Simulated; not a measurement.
# Cs2TlCl6, ωPBEh: a self-consistent calculation at fixed positions

Program: an electronic-structure code (development build), plane waves with its own PAW datasets. The cell is a known structure type with other elements put in, then strained and with its atoms displaced. It was generated, and needn't be a real material.

## Input

Lengths are in Å, energies in eV and positions fractional. Keys for the starting density, mixing and convergence are left out.

```yaml
crystal:
  lattice:
    - [0.019188, 5.236675, 5.150152]
    - [5.232409, -0.060445, 5.229785]
    - [5.143271, 5.227169, 0.028694]
  atoms:
    - { symbol: Cs, position: [0.253799, 0.248198, 0.258077] }
    - { symbol: Cs, position: [0.763071, 0.739245, 0.744352] }
    - { symbol: Tl, position: [0.001987, 0.9999, 0.003647] }
    - { symbol: Cl, position: [0.775295, 0.248504, 0.204428] }
    - { symbol: Cl, position: [0.227165, 0.765365, 0.222134] }
    - { symbol: Cl, position: [0.245304, 0.775878, 0.765136] }
    - { symbol: Cl, position: [0.764923, 0.252477, 0.771744] }
    - { symbol: Cl, position: [0.218039, 0.241377, 0.752611] }
    - { symbol: Cl, position: [0.742698, 0.75749, 0.26216] }
kpoints:
  mp_grid: { grid: [2, 2, 2], shift: [0, 0, 0] }
magnetization:
  spin_polarized: false
scf:
  occupations: { method: cold, width: 0.0563 }
hamiltonian:
  pseudopotentials: { kind: paw }
  xc: wpbeh
basis:
  ecutwfc: 420
```

## Result

The hybrid ran on the mesh above. Its free energy and density were then corrected to a 3×3×3 mesh, by adding the change that a PBE run showed between the two meshes.

- Free energy: -29273.2680 eV per cell, -3252.5853 eV per atom (its zero depends on the PAW datasets)
- Valence electrons: 73
- k-points at the start of the run: 8
- Spin: not polarised

Electrons near each atom are the smooth valence density's integral over a sphere (radii in Å: Cs 1.40, Tl 1.40, Cl 1.28). The spheres may overlap, only waves up to 11 Å⁻¹ are summed, and the values aren't ionic charges.

| Atom | Electrons |
|---|---|
| Cs 1 | 6.68 |
| Cs 2 | 6.68 |
| Tl 3 | 11.57 |
| Cl 4 | 6.25 |
| Cl 5 | 6.27 |
| Cl 6 | 6.22 |
| Cl 7 | 6.20 |
| Cl 8 | 6.27 |
| Cl 9 | 6.17 |

Long-wave Fourier components of the smooth valence density, as its integral over the cell times exp(-iG·r), in electrons:

| h k l | d, Å | Re | Im |
|---|---|---|---|
| 0 1 0 | 6.098 | 12.4 | -0.12 |
| 1 1 1 | 6.006 | 18.0 | -0.34 |
| 1 0 0 | 5.974 | 14.4 | -0.06 |
| 0 0 1 | 5.960 | 13.8 | 0.04 |
| 1 0 1 | 5.262 | 9.68 | 1.10 |
| 0 1 1 | 5.177 | 9.75 | -1.70 |
| 1 1 0 | 5.175 | 9.28 | -3.30 |
| 1 -1 0 | 3.715 | 7.88 | -0.66 |
| 0 1 -1 | 3.707 | 7.58 | -0.70 |
| 1 2 1 | 3.699 | 8.05 | -0.40 |
| 2 1 1 | 3.672 | 8.40 | -3.86 |
| 1 1 2 | 3.666 | 8.71 | -0.89 |
| 1 0 -1 | 3.622 | 7.99 | -0.38 |
| 1 -1 1 | 3.190 | 4.47 | -0.52 |

This state isn't known to be the ground state.
